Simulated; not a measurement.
# Si2Rh2La, a composed functional: a self-consistent calculation at fixed positions

Program: an electronic-structure code (development build), plane waves with its own PAW datasets. The cell is a known structure type with other elements put in, at an estimated volume. It was generated, and needn't be a real material.

## Input

Lengths are in Å, energies in eV and positions fractional. Keys for the starting density, mixing and convergence are left out.

```yaml
crystal:
  lattice:
    - [0.0, 4.276995, 0.0]
    - [4.276995, 0.0, 0.0]
    - [2.138497, 2.138497, -4.902517]
  atoms:
    - { symbol: Si, position: [0.375, 0.375, 0.25] }
    - { symbol: Si, position: [0.625, 0.625, 0.75] }
    - { symbol: Rh, position: [0.75, 0.25, 0.5] }
    - { symbol: Rh, position: [0.25, 0.75, 0.5] }
    - { symbol: La, position: [0.0, 0.0, 0.0] }
kpoints:
  mp_grid: { grid: [5, 5, 4], shift: [0.0, 0.0, 0.0] }
magnetization:
  spin_polarized: false
scf:
  occupations: { method: fermi_dirac }
  lower_state_search: "off"
hamiltonian:
  pseudopotentials: { kind: paw }
  xc: { exchange: { rpbe: 0.35, pbe: 0.65 }, correlation: lda }
basis:
  ecutwfc: 420
```

## Result

- Free energy: -20536.7182 eV per cell, -4107.3436 eV per atom (its zero depends on the PAW datasets)
- Energy extrapolated to zero smearing: -20536.6518 eV per cell
- Valence electrons: 53
- k-points at the start of the run: 33
- Spin: not polarised

Electrons near each atom are the smooth valence density's integral over a sphere (radii in Å: Si 1.40, Rh 1.40, La 1.40). The spheres may overlap, only waves up to 11 Å⁻¹ are summed, and the values aren't ionic charges.

| Atom | Electrons |
|---|---|
| Si 1 | 3.71 |
| Si 2 | 3.71 |
| Rh 3 | 16.45 |
| Rh 4 | 16.45 |
| La 5 | 8.26 |

Long-wave Fourier components of the smooth valence density, as its integral over the cell times exp(-iG·r), in electrons:

| h k l | d, Å | Re | Im |
|---|---|---|---|
| 0 0 1 | 4.902 | -21.1 | 0.00 |
| 0 1 0 | 3.920 | 3.10 | 0.00 |
| 0 1 1 | 3.920 | 3.10 | 0.00 |
| 1 0 0 | 3.920 | 3.10 | 0.00 |
| 1 0 1 | 3.920 | 3.10 | 0.00 |
| 1 1 1 | 3.024 | -15.4 | 0.00 |
| 1 -1 0 | 3.024 | -15.4 | 0.00 |
| 1 0 -1 | 2.597 | 3.97 | 0.00 |
| 0 1 2 | 2.597 | 3.97 | 0.00 |
| 0 1 -1 | 2.597 | 3.97 | 0.00 |
| 1 0 2 | 2.597 | 3.97 | 0.00 |
| 1 1 0 | 2.574 | 21.6 | 0.00 |
| 1 1 2 | 2.574 | 21.6 | 0.00 |
| 1 -1 -1 | 2.574 | 21.6 | 0.00 |

This state isn't known to be the ground state.
